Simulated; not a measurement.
# S2, a composed functional: a self-consistent calculation at fixed positions

Program: an electronic-structure code (development build), plane waves with its own PAW datasets. The system is an isolated atom, molecule or cluster in a periodic box.

## Input

Lengths are in Å, energies in eV and positions fractional. Keys for the starting density, mixing and convergence are left out.

```yaml
crystal:
  lattice:
    - [10.446766, 0.0, 0.0]
    - [0.0, 12.001631, 0.0]
    - [0.0, 0.0, 12.537191]
  atoms:
    - { symbol: S, position: [0.19392, 0.13853, 0.684665] }
    - { symbol: S, position: [0.003746, 0.23841, 0.812943] }
kpoints:
  mp_grid: { grid: [1, 1, 1], shift: [0.0, 0.0, 0.0] }
magnetization:
  spin_polarized: false
scf:
  occupations: { method: methfessel_paxton, width: 0.0171 }
  lower_state_search: "off"
hamiltonian:
  pseudopotentials: { kind: paw }
  xc: { exchange: rpbe, correlation: pbe }
basis:
  ecutwfc: 420
```

## Result

- Free energy: -1806.3513 eV per cell, -903.1757 eV per atom (its zero depends on the PAW datasets)
- Energy extrapolated to zero smearing: -1806.3489 eV per cell
- Valence electrons: 12
- k-points at the start of the run: 1
- Spin: not polarised

Electrons near each atom are the smooth valence density's integral over a sphere (radii in Å: S 1.32). The spheres may overlap, only waves up to 11 Å⁻¹ are summed, and the values aren't ionic charges.

| Atom | Electrons |
|---|---|
| S 1 | 4.70 |
| S 2 | 4.70 |

Long-wave Fourier components of the smooth valence density, as its integral over the cell times exp(-iG·r), in electrons:

| h k l | d, Å | Re | Im |
|---|---|---|---|
| 0 0 1 | 12.537 | -0.08 | 10.5 |
| 0 1 0 | 12.002 | 4.06 | -9.98 |
| 1 0 0 | 10.447 | 7.51 | -5.38 |
| 0 1 1 | 8.670 | 7.54 | 3.13 |
| 0 1 -1 | 8.670 | -9.91 | -3.95 |
| 1 0 1 | 8.026 | 5.94 | 8.44 |
| 1 0 -1 | 8.026 | -3.42 | -4.70 |
| 1 1 0 | 7.880 | -2.34 | -9.78 |
| 1 -1 0 | 7.880 | 5.52 | 3.49 |
| 1 1 1 | 6.671 | 9.59 | -2.21 |
| 1 1 -1 | 6.671 | -7.51 | 1.85 |
| 1 -1 1 | 6.671 | -4.70 | 7.32 |
| 1 -1 -1 | 6.671 | 1.41 | -2.28 |
| 0 0 2 | 6.269 | -6.78 | -0.10 |

This state isn't known to be the ground state.
